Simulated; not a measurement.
# Sc4Ru3, r2SCAN: a self-consistent calculation at fixed positions

Program: an electronic-structure code (development build), plane waves with its own PAW datasets. The cell is a crystal's, with a point defect. It was generated, and needn't be a real material.

## Input

Lengths are in Å, energies in eV and positions fractional. Keys for the starting density, mixing and convergence are left out.

```yaml
crystal:
  lattice:
    - [3.145676, 3.080807, -3.12679]
    - [-3.075883, 3.126413, 3.242189]
    - [3.059314, 0.092596, 3.133024]
  atoms:
    - { symbol: Sc, position: [0.261539, 0.239941, 0.49454] }
    - { symbol: Sc, position: [0.735505, 0.765162, 0.512801] }
    - { symbol: Sc, position: [0.517281, 0.016066, 0.017014] }
    - { symbol: Sc, position: [0.982059, 0.503675, 0.016617] }
    - { symbol: Ru, position: [0.991121, 0.996093, 0.987038] }
    - { symbol: Ru, position: [0.506041, 0.48754, 0.999516] }
    - { symbol: Ru, position: [0.238007, 0.741062, 0.479835] }
kpoints:
  mp_grid: { grid: [4, 4, 4], shift: [0.0, 0.0, 0.5] }
magnetization:
  spin_polarized: false
scf:
  occupations: { method: fermi_dirac, width: 0.0434 }
  lower_state_search: "off"
hamiltonian:
  pseudopotentials: { kind: paw }
  xc: r2scan
basis:
  ecutwfc: 500
```

## Result

- Free energy: -26237.0195 eV per cell, -3748.1456 eV per atom (its zero depends on the PAW datasets)
- Energy extrapolated to zero smearing: -26237.0090 eV per cell
- Valence electrons: 92
- k-points at the start of the run: 32
- Spin: not polarised

Electrons near each atom are the smooth valence density's integral over a sphere (radii in Å: Sc 1.40, Ru 1.40). The spheres may overlap, only waves up to 11 Å⁻¹ are summed, and the values aren't ionic charges.

| Atom | Electrons |
|---|---|
| Sc 1 | 9.86 |
| Sc 2 | 9.91 |
| Sc 3 | 9.89 |
| Sc 4 | 9.87 |
| Ru 5 | 15.41 |
| Ru 6 | 15.43 |
| Ru 7 | 15.40 |

Long-wave Fourier components of the smooth valence density, as its integral over the cell times exp(-iG·r), in electrons:

| h k l | d, Å | Re | Im |
|---|---|---|---|
| 0 1 0 | 5.112 | 0.65 | 11.9 |
| 1 0 0 | 5.066 | -0.46 | -10.1 |
| 1 -1 0 | 4.450 | 12.5 | -1.98 |
| 0 0 1 | 4.375 | 12.6 | -1.90 |
| 0 1 1 | 3.406 | -0.05 | -10.9 |
| 1 0 1 | 3.346 | -1.75 | 13.8 |
| 1 0 -1 | 3.277 | 2.30 | 12.2 |
| 0 1 -1 | 3.248 | -1.03 | -12.3 |
| 1 -1 -1 | 3.157 | 4.55 | -5.71 |
| 1 1 0 | 3.101 | 4.21 | 3.36 |
| 1 -1 1 | 3.084 | 3.91 | 1.95 |
| 1 -2 0 | 2.687 | 3.16 | 11.0 |
| 2 -1 0 | 2.667 | -3.32 | 8.57 |
| 1 1 1 | 2.582 | 8.59 | 1.11 |

This state isn't known to be the ground state.
